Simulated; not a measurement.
# Fe2Se2, PBE: a self-consistent calculation at fixed positions

Program: an electronic-structure code (development build), plane waves with its own PAW datasets. The cell is a known structure type with other elements put in, at an estimated volume. It was generated, and needn't be a real material.

## Input

Lengths are in Å, energies in eV and positions fractional. Keys for the starting density, mixing and convergence are left out.

```yaml
crystal:
  lattice:
    - [2.73643321, 2.73643321, 0.0]
    - [-2.73643321, 2.73643321, 0.0]
    - [0.0, 0.0, 5.47286642]
  atoms:
    - { symbol: Fe, position: [0.0, 0.0, 0.0], spin: 4.0 }
    - { symbol: Fe, position: [0.5, 0.5, 0.5], spin: 4.0 }
    - { symbol: Se, position: [0.0, 0.0, 0.5] }
    - { symbol: Se, position: [0.5, 0.5, 0.0] }
kpoints:
  mp_grid: { grid: [5, 5, 4], shift: [0.0, 0.0, 0.0] }
magnetization:
  spin_polarized: true
scf:
  occupations: { method: fermi_dirac, width: 0.0467 }
hamiltonian:
  pseudopotentials: { kind: paw }
  xc: pbe
basis:
  ecutwfc: 420
```

## Result

- Free energy: -19898.3142 eV per cell, -4974.5785 eV per atom (its zero depends on the PAW datasets)
- Energy extrapolated to zero smearing: -19898.2847 eV per cell
- Valence electrons: 64
- k-points at the start of the run: 51 (the crystal's symmetry wasn't imposed)
- Spin: collinear
- Total spin moment of the cell: about 7.2 μB

Electrons near each atom are the smooth valence density's integral over a sphere (radii in Å: Fe 1.40, Se 1.40). The spheres may overlap, only waves up to 11 Å⁻¹ are summed, and the values aren't ionic charges. The spin moments are the program's own, from other spheres that don't overlap.

| Atom | Electrons | Spin moment, μB |
|---|---|---|
| Fe 1 | 14.96 | 3.32 |
| Fe 2 | 14.96 | 3.32 |
| Se 3 | 15.03 | 0.13 |
| Se 4 | 15.03 | 0.13 |

Long-wave Fourier components of the smooth valence density, as the integral over the cell of the density times exp(-iG·r), in electrons:

| h k l | d, Å | Re | Im |
|---|---|---|---|
| 0 1 1 | 3.160 | 0.78 | 0.00 |
| 0 1 -1 | 3.160 | 0.78 | 0.00 |
| 1 0 1 | 3.160 | 0.79 | 0.00 |
| 1 0 -1 | 3.160 | 0.79 | 0.00 |
| 0 0 2 | 2.736 | 41.8 | 0.00 |
| 1 1 0 | 2.736 | 41.8 | 0.00 |
| 1 -1 0 | 2.736 | 41.8 | 0.00 |
| 0 2 0 | 1.935 | 31.3 | 0.00 |
| 1 1 2 | 1.935 | 31.4 | 0.00 |
| 1 1 -2 | 1.935 | 31.4 | 0.00 |
| 1 -1 2 | 1.935 | 31.4 | 0.00 |
| 1 -1 -2 | 1.935 | 31.4 | 0.00 |
| 2 0 0 | 1.935 | 31.5 | 0.00 |
| 1 2 1 | 1.650 | 1.09 | 0.00 |

This state isn't known to be the ground state.
